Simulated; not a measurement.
# Sb4Au2I2, PBE: a self-consistent calculation at fixed positions

Program: an electronic-structure code (development build), plane waves with its own PAW datasets. The cell is a known structure type with other elements put in, then strained and with its atoms displaced. It was generated, and needn't be a real material.

## Input

Lengths are in Å, energies in eV and positions fractional. Keys for the starting density, mixing and convergence are left out.

```yaml
crystal:
  lattice:
    - [3.889076, 0.001458, -0.064588]
    - [0.004522, 12.232872, -0.046753]
    - [-0.075496, -0.017621, 4.511703]
  atoms:
    - { symbol: Sb, position: [0.492022, 0.081205, 0.203502] }
    - { symbol: Sb, position: [0.510251, 0.412957, 0.176774] }
    - { symbol: Sb, position: [0.51319, 0.920588, 0.799072] }
    - { symbol: Sb, position: [0.49849, 0.581308, 0.802825] }
    - { symbol: Au, position: [0.99959, 0.999953, 0.507599] }
    - { symbol: Au, position: [0.00164, 0.50526, 0.494972] }
    - { symbol: I, position: [0.002006, 0.248858, 0.727015] }
    - { symbol: I, position: [0.005884, 0.747949, 0.265131] }
kpoints:
  mp_grid: { grid: [5, 2, 4], shift: [0.0, 0.0, 0.5] }
magnetization:
  spin_polarized: false
scf:
  occupations: { method: fermi_dirac }
  lower_state_search: "off"
hamiltonian:
  pseudopotentials: { kind: paw }
  xc: pbe
basis:
  ecutwfc: 420
```

## Result

- Free energy: -67260.7544 eV per cell, -8407.5943 eV per atom (its zero depends on the PAW datasets)
- Energy extrapolated to zero smearing: -67260.6767 eV per cell
- Valence electrons: 132
- k-points at the start of the run: 20
- Spin: not polarised

Electrons near each atom are the smooth valence density's integral over a sphere (radii in Å: Sb 1.40, Au 1.40, I 1.40). The spheres may overlap, only waves up to 11 Å⁻¹ are summed, and the values aren't ionic charges.

| Atom | Electrons |
|---|---|
| Sb 1 | 13.21 |
| Sb 2 | 13.15 |
| Sb 3 | 13.25 |
| Sb 4 | 13.23 |
| Au 5 | 18.18 |
| Au 6 | 18.11 |
| I 7 | 15.03 |
| I 8 | 15.03 |

Long-wave Fourier components of the smooth valence density, as its integral over the cell times exp(-iG·r), in electrons:

| h k l | d, Å | Re | Im |
|---|---|---|---|
| 0 1 0 | 12.233 | 0.27 | 0.03 |
| 0 2 0 | 6.116 | 30.2 | -1.38 |
| 0 0 1 | 4.510 | -17.7 | 0.69 |
| 0 1 -1 | 4.242 | -6.40 | -1.37 |
| 0 1 1 | 4.221 | 3.19 | 0.16 |
| 0 3 0 | 4.077 | 1.86 | 1.44 |
| 1 0 0 | 3.888 | 10.1 | 0.22 |
| 1 1 0 | 3.705 | -0.28 | 0.87 |
| 1 -1 0 | 3.704 | -0.32 | -0.87 |
| 0 2 -1 | 3.643 | -16.8 | 0.91 |
| 0 2 1 | 3.616 | -17.4 | 3.49 |
| 1 2 0 | 3.282 | -17.6 | -0.59 |
| 1 -2 0 | 3.280 | -14.2 | 2.29 |
| 0 4 0 | 3.058 | 27.3 | -1.21 |

This state isn't known to be the ground state.
